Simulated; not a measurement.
# Fe10Y2, a composed functional: a self-consistent calculation at fixed positions

Program: an electronic-structure code (development build), plane waves with its own PAW datasets. The cell is strained, with displaced atoms. It was generated, and needn't be a real material.

## Input

Lengths are in Å, energies in eV and positions fractional. Keys for the starting density, mixing and convergence are left out.

```yaml
crystal:
  lattice:
    - [2.501309, 4.262764, -0.033281]
    - [-2.533748, 4.249455, 4.061508]
    - [2.311319, -4.18511, 3.861264]
  atoms:
    - { symbol: Fe, position: [0.496433, 0.488196, 0.994982] }
    - { symbol: Fe, position: [0.515259, 0.029786, 0.511424] }
    - { symbol: Fe, position: [0.4585, 0.256212, 0.201413] }
    - { symbol: Fe, position: [0.526478, 0.743061, 0.75849] }
    - { symbol: Fe, position: [0.980804, 0.541086, 0.027487] }
    - { symbol: Fe, position: [0.979308, 0.990576, 0.492362] }
    - { symbol: "Y", position: [0.955223, 0.001886, 0.982861] }
    - { symbol: "Y", position: [0.025394, 0.52184, 0.562136] }
    - { symbol: Fe, position: [0.355937, 0.678321, 0.388013] }
    - { symbol: Fe, position: [0.372653, 0.141021, 0.864096] }
    - { symbol: Fe, position: [0.655079, 0.84375, 0.168267] }
    - { symbol: Fe, position: [0.674735, 0.329889, 0.653258] }
kpoints:
  mp_grid: { grid: [4, 3, 3], shift: [0.0, 0.0, 0.0] }
magnetization:
  spin_polarized: false
scf:
  occupations: { method: tetrahedron }
  lower_state_search: "off"
hamiltonian:
  pseudopotentials: { kind: paw }
  xc: { exchange: { pbe: 0.27, rpw86: 0.73 }, correlation: lda }
basis:
  ecutwfc: 420
```

## Result

- Free energy: -53103.4702 eV per cell, -4425.2892 eV per atom (its zero depends on the PAW datasets)
- Valence electrons: 182
- k-points at the start of the run: 19
- Spin: not polarised

Electrons near each atom are the smooth valence density's integral over a sphere (radii in Å: Fe 1.40, Y 1.40). The spheres may overlap, only waves up to 11 Å⁻¹ are summed, and the values aren't ionic charges.

| Atom | Electrons |
|---|---|
| Fe 1 | 16.08 |
| Fe 2 | 16.16 |
| Fe 3 | 16.47 |
| Fe 4 | 16.42 |
| Fe 5 | 16.09 |
| Fe 6 | 16.08 |
| Y 7 | 9.14 |
| Y 8 | 9.08 |
| Fe 9 | 16.12 |
| Fe 10 | 16.50 |
| Fe 11 | 16.18 |
| Fe 12 | 16.09 |

Long-wave Fourier components of the smooth valence density, as its integral over the cell times exp(-iG·r), in electrons:

| h k l | d, Å | Re | Im |
|---|---|---|---|
| 0 1 0 | 5.940 | 3.07 | 3.07 |
| 0 0 1 | 5.617 | 2.88 | 4.03 |
| 1 0 0 | 4.290 | -43.4 | 6.91 |
| 1 1 -1 | 4.239 | -42.9 | -1.40 |
| 0 1 -1 | 4.219 | -30.8 | -2.51 |
| 1 0 -1 | 4.216 | 0.14 | 2.61 |
| 1 1 0 | 4.167 | -4.40 | 11.0 |
| 0 1 1 | 3.957 | -12.2 | -5.46 |
| 1 -1 0 | 3.046 | 0.53 | -3.11 |
| 1 2 -1 | 2.991 | -1.64 | -8.91 |
| 0 2 0 | 2.970 | 10.9 | -8.40 |
| 1 -1 -1 | 2.968 | 12.5 | -4.27 |
| 1 0 1 | 2.938 | -7.99 | -1.83 |
| 1 1 -2 | 2.922 | 1.00 | 0.26 |

This state isn't known to be the ground state.
